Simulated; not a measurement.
# GePd6, a composed functional: a self-consistent calculation at fixed positions

Program: an electronic-structure code (development build), plane waves with its own PAW datasets. The system is an isolated atom, molecule or cluster in a periodic box.

## Input

Lengths are in Å, energies in eV and positions fractional. Keys for the starting density, mixing and convergence are left out.

```yaml
crystal:
  lattice:
    - [11.040174, 0.0, 0.0]
    - [0.0, 11.399416, 0.0]
    - [0.0, 0.0, 11.092215]
  atoms:
    - { symbol: Ge, position: [0.509336658, 0.499893871, 0.498311208] }
    - { symbol: Pd, position: [0.337887539, 0.45544167, 0.571124185], spin: 1 }
    - { symbol: Pd, position: [0.587540077, 0.486522929, 0.663697723], spin: 1 }
    - { symbol: Pd, position: [0.539585536, 0.327239311, 0.444511648], spin: 1 }
    - { symbol: Pd, position: [0.46821219, 0.672760689, 0.536477893], spin: 1 }
    - { symbol: Pd, position: [0.409439784, 0.539233743, 0.336302277], spin: 1 }
    - { symbol: Pd, position: [0.662112461, 0.554049773, 0.410865719], spin: 1 }
kpoints:
  mp_grid: { grid: [1, 1, 1], shift: [0.0, 0.0, 0.0] }
magnetization:
  spin_polarized: true
scf:
  occupations: { method: methfessel_paxton, width: 0.01 }
hamiltonian:
  pseudopotentials: { kind: paw }
  xc: { exchange: r2scan, correlation: pbe }
basis:
  ecutwfc: 500
```

## Result

- Free energy: -46198.9467 eV per cell, -6599.8495 eV per atom (its zero depends on the PAW datasets)
- Energy extrapolated to zero smearing: -46198.9467 eV per cell
- Valence electrons: 122
- k-points at the start of the run: 1
- Spin: collinear
- Total spin moment of the cell: about 2.0 μB

Electrons near each atom are the smooth valence density's integral over a sphere (radii in Å: Ge 1.40, Pd 1.40). The spheres may overlap, only waves up to 11 Å⁻¹ are summed, and the values aren't ionic charges. The spin moments are the program's own, from other spheres that don't overlap.

| Atom | Electrons | Spin moment, μB |
|---|---|---|
| Ge 1 | 16.06 | 0.02 |
| Pd 2 | 17.37 | 0.07 |
| Pd 3 | 17.47 | 0.06 |
| Pd 4 | 17.39 | 0.06 |
| Pd 5 | 17.47 | 0.06 |
| Pd 6 | 17.35 | 0.07 |
| Pd 7 | 17.47 | 0.06 |

Long-wave Fourier components of the smooth valence density, as its integral over the cell times exp(-iG·r), in electrons:

| h k l | d, Å | Re | Im |
|---|---|---|---|
| 0 1 0 | 11.399 | -97.3 | 3.76 |
| 0 0 1 | 11.092 | -95.2 | -3.86 |
| 1 0 0 | 11.040 | -95.2 | 1.33 |
| 0 1 1 | 7.950 | 74.8 | -0.34 |
| 0 1 -1 | 7.950 | 72.2 | -4.56 |
| 1 1 0 | 7.931 | 74.5 | -3.76 |
| 1 -1 0 | 7.931 | 72.5 | 2.06 |
| 1 0 1 | 7.825 | 75.4 | 2.21 |
| 1 0 -1 | 7.825 | 73.9 | -3.19 |
| 1 1 1 | 6.451 | -53.5 | -0.11 |
| 1 1 -1 | 6.451 | -57.9 | 4.34 |
| 1 -1 1 | 6.451 | -55.7 | -2.22 |
| 1 -1 -1 | 6.451 | -54.3 | -1.66 |
| 0 2 0 | 5.700 | 49.9 | -6.32 |

This state isn't known to be the ground state.
